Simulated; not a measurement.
# SrTl2As2C, a composed functional: a self-consistent calculation at fixed positions

Program: an electronic-structure code (development build), plane waves with its own PAW datasets. The cell is a crystal's, with a point defect. It was generated, and needn't be a real material.

## Input

Lengths are in Å, energies in eV and positions fractional. Keys for the starting density, mixing and convergence are left out.

```yaml
crystal:
  lattice:
    - [-3.125707, 3.068889, 0.037394]
    - [-0.033748, 3.118108, 6.898494]
    - [3.173247, 3.116954, -0.014792]
  atoms:
    - { symbol: Sr, position: [0.027673, 0.990569, 0.007212] }
    - { symbol: Tl, position: [0.761651, 0.48923, 0.262479] }
    - { symbol: Tl, position: [0.243658, 0.50917, 0.720648] }
    - { symbol: As, position: [0.644629, 0.71196, 0.647493] }
    - { symbol: As, position: [0.374591, 0.270784, 0.331795] }
    - { symbol: C, position: [0.196273, 0.816999, 0.594584] }
kpoints:
  mp_grid: { grid: [4, 3, 4], shift: [0.5, 0.0, 0.5] }
magnetization:
  spin_polarized: false
scf:
  occupations: { method: fermi_dirac }
  lower_state_search: "off"
hamiltonian:
  pseudopotentials: { kind: paw }
  xc: { exchange: r2scan, correlation: pbesol }
basis:
  ecutwfc: 500
```

## Result

- Free energy: -36496.4759 eV per cell, -6082.7460 eV per atom (its zero depends on the PAW datasets)
- Energy extrapolated to zero smearing: -36496.4293 eV per cell
- Valence electrons: 70
- k-points at the start of the run: 24
- Spin: not polarised

Electrons near each atom are the smooth valence density's integral over a sphere (radii in Å: Sr 1.40, Tl 1.40, As 1.40, C 1.06). The spheres may overlap, only waves up to 11 Å⁻¹ are summed, and the values aren't ionic charges.

| Atom | Electrons |
|---|---|
| Sr 1 | 8.06 |
| Tl 2 | 11.54 |
| Tl 3 | 11.64 |
| As 4 | 14.58 |
| As 5 | 14.17 |
| C 6 | 3.81 |

Long-wave Fourier components of the smooth valence density, as its integral over the cell times exp(-iG·r), in electrons:

| h k l | d, Å | Re | Im |
|---|---|---|---|
| 0 1 0 | 6.886 | -17.8 | 3.46 |
| 0 0 1 | 4.240 | -12.0 | 0.42 |
| 0 1 1 | 4.224 | -12.6 | -3.54 |
| 1 1 0 | 4.194 | -5.23 | -0.80 |
| 1 0 0 | 4.153 | -7.45 | -3.17 |
| 0 2 0 | 3.443 | -1.08 | 0.79 |
| 0 1 -1 | 3.204 | 27.5 | -2.35 |
| 1 2 0 | 3.196 | 24.1 | 3.07 |
| 0 2 1 | 3.184 | 21.8 | 0.75 |
| 1 0 -1 | 3.149 | 8.69 | -0.75 |
| 1 -1 0 | 3.142 | 19.1 | -5.15 |
| 1 1 1 | 3.093 | 9.01 | 1.35 |
| 1 1 -1 | 2.882 | 9.22 | -1.86 |
| 1 -1 -1 | 2.846 | 16.9 | 0.60 |

This state isn't known to be the ground state.
